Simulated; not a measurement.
# Zn4Sc4, r2SCAN: a self-consistent calculation at fixed positions

Program: an electronic-structure code (development build), plane waves with its own PAW datasets. The cell is strained, with displaced atoms. It was generated, and needn't be a real material.

## Input

Lengths are in Å, energies in eV and positions fractional. Keys for the starting density, mixing and convergence are left out.

```yaml
crystal:
  lattice:
    - [3.35014, 3.331773, -3.345669]
    - [-3.377636, 3.386004, 3.372404]
    - [3.323484, -0.00038, 3.318632]
  atoms:
    - { symbol: Zn, position: [0.213331, 0.228669, 0.511659] }
    - { symbol: Zn, position: [0.76519, 0.749414, 0.49796] }
    - { symbol: Zn, position: [0.521116, 0.025288, 0.028369] }
    - { symbol: Zn, position: [0.975908, 0.493581, 0.954998] }
    - { symbol: Sc, position: [0.029803, 0.002196, 0.01366] }
    - { symbol: Sc, position: [0.501087, 0.509728, 0.019073] }
    - { symbol: Sc, position: [0.761029, 0.263975, 0.445353] }
    - { symbol: Sc, position: [0.25541, 0.779453, 0.510381] }
kpoints:
  mp_grid: { grid: [4, 3, 4], shift: [0.5, 0.0, 0.5] }
magnetization:
  spin_polarized: false
scf:
  occupations: { method: cold, width: 0.1361 }
  lower_state_search: "off"
hamiltonian:
  pseudopotentials: { kind: paw }
  xc: r2scan
basis:
  ecutwfc: 500
```

## Result

- Free energy: -21867.6636 eV per cell, -2733.4579 eV per atom (its zero depends on the PAW datasets)
- Energy extrapolated to zero smearing: -21867.6622 eV per cell
- Valence electrons: 92
- k-points at the start of the run: 24
- Spin: not polarised

Electrons near each atom are the smooth valence density's integral over a sphere (radii in Å: Zn 1.40, Sc 1.40). The spheres may overlap, only waves up to 11 Å⁻¹ are summed, and the values aren't ionic charges.

| Atom | Electrons |
|---|---|
| Zn 1 | 11.41 |
| Zn 2 | 11.37 |
| Zn 3 | 11.42 |
| Zn 4 | 11.39 |
| Sc 5 | 9.50 |
| Sc 6 | 9.43 |
| Sc 7 | 9.55 |
| Sc 8 | 9.47 |

Long-wave Fourier components of the smooth valence density, as its integral over the cell times exp(-iG·r), in electrons:

| h k l | d, Å | Re | Im |
|---|---|---|---|
| 0 1 0 | 5.516 | 2.16 | -1.74 |
| 1 0 0 | 5.457 | 3.59 | 1.62 |
| 1 -1 0 | 4.754 | -0.09 | -3.90 |
| 0 0 1 | 4.697 | -0.11 | -2.39 |
| 0 1 -1 | 3.578 | 0.47 | 1.69 |
| 0 1 1 | 3.574 | -4.00 | -5.46 |
| 1 0 1 | 3.561 | -0.14 | 5.85 |
| 1 0 -1 | 3.558 | -6.99 | -2.94 |
| 1 1 0 | 3.359 | -7.82 | -5.98 |
| 1 -1 1 | 3.343 | -8.51 | -0.71 |
| 1 -1 -1 | 3.339 | -8.77 | -0.95 |
| 1 -2 0 | 2.879 | -1.80 | -2.87 |
| 2 -1 0 | 2.854 | 3.09 | -5.15 |
| 0 2 0 | 2.758 | 0.28 | -1.83 |

This state isn't known to be the ground state.
